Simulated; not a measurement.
# Ga8Ir, a composed functional: a self-consistent calculation at fixed positions

Program: an electronic-structure code (development build), plane waves with its own PAW datasets. The system is an isolated atom, molecule or cluster in a periodic box.

## Input

Lengths are in Å, energies in eV and positions fractional. Keys for the starting density, mixing and convergence are left out.

```yaml
crystal:
  lattice:
    - [13.47306, 0.0, 0.0]
    - [0.0, 14.388958, 0.0]
    - [0.0, 0.0, 14.633946]
  atoms:
    - { symbol: Ga, position: [0.457193187, 0.506640879, 0.66844176] }
    - { symbol: Ga, position: [0.639873533, 0.541384631, 0.61217679] }
    - { symbol: Ga, position: [0.442941127, 0.337203383, 0.54335202] }
    - { symbol: Ga, position: [0.620699821, 0.36672866, 0.484508147] }
    - { symbol: Ga, position: [0.376969396, 0.633151559, 0.515863667] }
    - { symbol: Ga, position: [0.360126467, 0.464333289, 0.385158451] }
    - { symbol: Ga, position: [0.553903113, 0.662796617, 0.458831622] }
    - { symbol: Ga, position: [0.536016973, 0.491893786, 0.33155824] }
    - { symbol: Ir, position: [0.496904818, 0.503844096, 0.501122588] }
kpoints:
  mp_grid: { grid: [1, 1, 1], shift: [0.0, 0.0, 0.0] }
magnetization:
  spin_polarized: false
scf:
  occupations: { method: gaussian, width: 0.0327 }
  lower_state_search: "off"
hamiltonian:
  pseudopotentials: { kind: paw }
  xc: { exchange: { b88: 0.44, slater: 0.56 }, correlation: vwn5 }
total_charge: 1
basis:
  ecutwfc: 420
```

## Result

- Free energy: -41911.0421 eV per cell, -4656.7825 eV per atom (its zero depends on the PAW datasets)
- Energy extrapolated to zero smearing: -41911.0421 eV per cell
- Valence electrons: 120
- k-points at the start of the run: 1
- Spin: not polarised

Electrons near each atom are the smooth valence density's integral over a sphere (radii in Å: Ga 1.40, Ir 1.40). The spheres may overlap, only waves up to 11 Å⁻¹ are summed, and the values aren't ionic charges.

| Atom | Electrons |
|---|---|
| Ga 1 | 11.82 |
| Ga 2 | 11.77 |
| Ga 3 | 11.79 |
| Ga 4 | 11.78 |
| Ga 5 | 11.86 |
| Ga 6 | 11.81 |
| Ga 7 | 11.85 |
| Ga 8 | 11.83 |
| Ir 9 | 16.30 |

Long-wave Fourier components of the smooth valence density, as its integral over the cell times exp(-iG·r), in electrons:

| h k l | d, Å | Re | Im |
|---|---|---|---|
| 0 0 1 | 14.634 | -97.6 | 0.14 |
| 0 1 0 | 14.389 | -96.3 | 0.72 |
| 1 0 0 | 13.473 | -99.0 | -1.22 |
| 0 1 1 | 10.260 | 74.2 | -0.72 |
| 0 1 -1 | 10.260 | 76.6 | -0.73 |
| 1 0 1 | 9.912 | 76.7 | 0.77 |
| 1 0 -1 | 9.912 | 83.5 | 0.83 |
| 1 1 0 | 9.835 | 80.8 | 0.60 |
| 1 -1 0 | 9.835 | 78.2 | 1.65 |
| 1 1 1 | 8.163 | -60.1 | -0.49 |
| 1 1 -1 | 8.163 | -68.4 | 0.17 |
| 1 -1 1 | 8.163 | -54.4 | -1.08 |
| 1 -1 -1 | 8.163 | -64.3 | -1.45 |
| 0 0 2 | 7.317 | 50.7 | -0.49 |

This state isn't known to be the ground state.
